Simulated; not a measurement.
# Mg2Al2Mn2, PBE: a self-consistent calculation at fixed positions

Program: an electronic-structure code (development build), plane waves with its own PAW datasets. The cell is a known structure type with other elements put in, then strained and with its atoms displaced. It was generated, and needn't be a real material.

## Input

Lengths are in Å, energies in eV and positions fractional. Keys for the starting density, mixing and convergence are left out.

```yaml
crystal:
  lattice:
    - [3.739063, -0.009057, -0.018352]
    - [-0.009057, 3.726663, -0.009643]
    - [-0.032196, -0.016917, 6.552354]
  atoms:
    - { symbol: Mg, position: [0.944652, 0.50245, 0.647242] }
    - { symbol: Mg, position: [0.501094, 0.938093, 0.331323] }
    - { symbol: Al, position: [0.019976, 0.543999, 0.203296] }
    - { symbol: Al, position: [0.500443, 0.988564, 0.770393] }
    - { symbol: Mn, position: [0.992848, 0.949649, 0.991455] }
    - { symbol: Mn, position: [0.480692, 0.507661, 0.001975] }
kpoints:
  mp_grid: { grid: [5, 5, 3], shift: [0.0, 0.0, 0.0] }
magnetization:
  spin_polarized: false
scf:
  occupations: { method: fermi_dirac }
  lower_state_search: "off"
hamiltonian:
  pseudopotentials: { kind: paw }
  xc: pbe
basis:
  ecutwfc: 420
```

## Result

- Free energy: -12717.5596 eV per cell, -2119.5933 eV per atom (its zero depends on the PAW datasets)
- Energy extrapolated to zero smearing: -12717.4553 eV per cell
- Valence electrons: 56
- k-points at the start of the run: 38
- Spin: not polarised

Electrons near each atom are the smooth valence density's integral over a sphere (radii in Å: Mg 1.40, Al 1.40, Mn 1.40). The spheres may overlap, only waves up to 11 Å⁻¹ are summed, and the values aren't ionic charges.

| Atom | Electrons |
|---|---|
| Mg 1 | 9.10 |
| Mg 2 | 9.18 |
| Al 3 | 3.02 |
| Al 4 | 2.63 |
| Mn 5 | 15.07 |
| Mn 6 | 15.03 |

Long-wave Fourier components of the smooth valence density, as its integral over the cell times exp(-iG·r), in electrons:

| h k l | d, Å | Re | Im |
|---|---|---|---|
| 0 0 1 | 6.552 | 18.6 | -0.03 |
| 1 0 0 | 3.739 | -0.40 | 1.69 |
| 0 1 0 | 3.727 | -1.11 | 7.77 |
| 0 0 2 | 3.276 | 14.7 | -0.15 |
| 1 0 -1 | 3.261 | 1.77 | -13.7 |
| 0 1 -1 | 3.247 | -1.93 | 12.3 |
| 1 0 1 | 3.234 | -2.49 | 8.84 |
| 0 1 1 | 3.232 | 2.77 | -7.10 |
| 1 -1 0 | 2.646 | 5.72 | -0.78 |
| 1 1 0 | 2.633 | 5.46 | -0.44 |
| 1 0 -2 | 2.476 | -0.22 | 9.00 |
| 0 1 -2 | 2.467 | 0.36 | -10.7 |
| 1 -1 -1 | 2.456 | 19.9 | -1.45 |
| 0 1 2 | 2.454 | -4.04 | 14.5 |

This state isn't known to be the ground state.
